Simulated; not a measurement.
# Ru4Ge4Lu4, PBE: a self-consistent calculation at fixed positions

Program: an electronic-structure code (development build), plane waves with its own PAW datasets. The cell is a crystal's, with a point defect. It was generated, and needn't be a real material.

## Input

Lengths are in Å, energies in eV and positions fractional. Keys for the starting density, mixing and convergence are left out.

```yaml
crystal:
  lattice:
    - [6.973506, 0.073569, -0.069868]
    - [0.045602, 4.284498, -0.051377]
    - [-0.074281, -0.088122, 7.541351]
  atoms:
    - { symbol: Ru, position: [0.180932, 0.195478, 0.541253] }
    - { symbol: Ru, position: [0.355155, 0.750909, 0.068183] }
    - { symbol: Ru, position: [0.657468, 0.2563, 0.975097] }
    - { symbol: Ge, position: [0.808224, 0.741202, 0.419535] }
    - { symbol: Ru, position: [0.7984, 0.233016, 0.597731] }
    - { symbol: Ge, position: [0.704238, 0.786551, 0.135315] }
    - { symbol: Ge, position: [0.275018, 0.242327, 0.882705] }
    - { symbol: Ge, position: [0.225856, 0.753932, 0.377355] }
    - { symbol: Lu, position: [0.469136, 0.256401, 0.315185] }
    - { symbol: Lu, position: [0.988543, 0.773681, 0.783236] }
    - { symbol: Lu, position: [0.97824, 0.223633, 0.162946] }
    - { symbol: Lu, position: [0.539407, 0.753438, 0.697949] }
kpoints:
  mp_grid: { grid: [3, 4, 3], shift: [0.5, 0.5, 0.0] }
magnetization:
  spin_polarized: false
scf:
  occupations: { method: fermi_dirac }
  lower_state_search: "off"
hamiltonian:
  pseudopotentials: { kind: paw }
  xc: pbe
basis:
  ecutwfc: 420
```

## Result

- Free energy: -99628.9214 eV per cell, -8302.4101 eV per atom (its zero depends on the PAW datasets)
- Energy extrapolated to zero smearing: -99628.7646 eV per cell
- Valence electrons: 220
- k-points at the start of the run: 18
- Spin: not polarised

Electrons near each atom are the smooth valence density's integral over a sphere (radii in Å: Ru 1.40, Ge 1.40, Lu 1.40). The spheres may overlap, only waves up to 11 Å⁻¹ are summed, and the values aren't ionic charges.

| Atom | Electrons |
|---|---|
| Ru 1 | 15.29 |
| Ru 2 | 15.24 |
| Ru 3 | 15.24 |
| Ge 4 | 13.30 |
| Ru 5 | 15.25 |
| Ge 6 | 13.55 |
| Ge 7 | 13.08 |
| Ge 8 | 13.38 |
| Lu 9 | 23.09 |
| Lu 10 | 22.90 |
| Lu 11 | 23.01 |
| Lu 12 | 22.91 |

Long-wave Fourier components of the smooth valence density, as its integral over the cell times exp(-iG·r), in electrons:

| h k l | d, Å | Re | Im |
|---|---|---|---|
| 0 0 1 | 7.539 | -0.65 | -4.43 |
| 1 0 0 | 6.971 | -4.72 | 6.26 |
| 1 0 -1 | 5.169 | 2.82 | -4.33 |
| 1 0 1 | 5.069 | -5.83 | 8.39 |
| 0 1 0 | 4.283 | 13.9 | -1.55 |
| 0 0 2 | 3.769 | -16.8 | -8.69 |
| 0 1 -1 | 3.762 | 26.4 | -5.19 |
| 0 1 1 | 3.687 | -27.0 | -2.40 |
| 1 1 0 | 3.684 | -0.05 | -4.87 |
| 1 -1 0 | 3.616 | 15.1 | 3.11 |
| 2 0 0 | 3.486 | 10.0 | 5.83 |
| 1 1 -1 | 3.350 | 6.88 | 3.06 |
| 1 0 -2 | 3.343 | -25.9 | 4.07 |
| 1 0 2 | 3.289 | 23.2 | -9.90 |

This state isn't known to be the ground state.
